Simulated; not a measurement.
# PdS, PBE: a self-consistent calculation at fixed positions

Program: an electronic-structure code (development build), plane waves with its own PAW datasets. The cell is a known structure type with other elements put in, then strained and with its atoms displaced. It was generated, and needn't be a real material.

## Input

Lengths are in Å, energies in eV and positions fractional. Keys for the starting density, mixing and convergence are left out.

```yaml
crystal:
  lattice:
    - [-0.007445, 2.632488, 2.585261]
    - [2.609595, -0.007926, 2.585742]
    - [2.574667, 2.598042, 0.027002]
  atoms:
    - { symbol: Pd, position: [0.020697, 0.947158, 0.000257] }
    - { symbol: S, position: [0.287066, 0.238623, 0.244588] }
kpoints:
  mp_grid: { grid: [6, 6, 6], shift: [0.0, 0.0, 0.5] }
magnetization:
  spin_polarized: false
scf:
  occupations: { method: fermi_dirac }
  lower_state_search: "off"
hamiltonian:
  pseudopotentials: { kind: paw }
  xc: pbe
basis:
  ecutwfc: 420
```

## Result

- Free energy: -7874.7811 eV per cell, -3937.3905 eV per atom (its zero depends on the PAW datasets)
- Energy extrapolated to zero smearing: -7874.7546 eV per cell
- Valence electrons: 24
- k-points at the start of the run: 108
- Spin: not polarised

Electrons near each atom are the smooth valence density's integral over a sphere (radii in Å: Pd 1.40, S 1.32). The spheres may overlap, only waves up to 11 Å⁻¹ are summed, and the values aren't ionic charges.

| Atom | Electrons |
|---|---|
| Pd 1 | 17.76 |
| S 2 | 5.83 |

Long-wave Fourier components of the smooth valence density, as its integral over the cell times exp(-iG·r), in electrons:

| h k l | d, Å | Re | Im |
|---|---|---|---|
| 0 1 0 | 3.014 | 11.2 | 1.22 |
| 1 0 0 | 3.012 | 10.9 | -4.02 |
| 1 1 1 | 3.002 | 11.7 | 4.87 |
| 0 0 1 | 2.960 | 11.6 | -2.53 |
| 1 0 1 | 2.619 | 8.27 | -0.96 |
| 0 1 1 | 2.595 | 7.73 | 3.13 |
| 1 1 0 | 2.572 | 8.04 | 2.35 |
| 1 -1 0 | 1.859 | 6.40 | -3.09 |
| 2 1 1 | 1.845 | 6.94 | 0.27 |
| 1 2 1 | 1.837 | 6.04 | 3.23 |
| 1 1 2 | 1.829 | 6.75 | 1.21 |
| 0 1 -1 | 1.825 | 6.51 | 2.10 |
| 1 0 -1 | 1.817 | 6.72 | -0.93 |
| 2 0 1 | 1.585 | 4.66 | -1.18 |

This state isn't known to be the ground state.
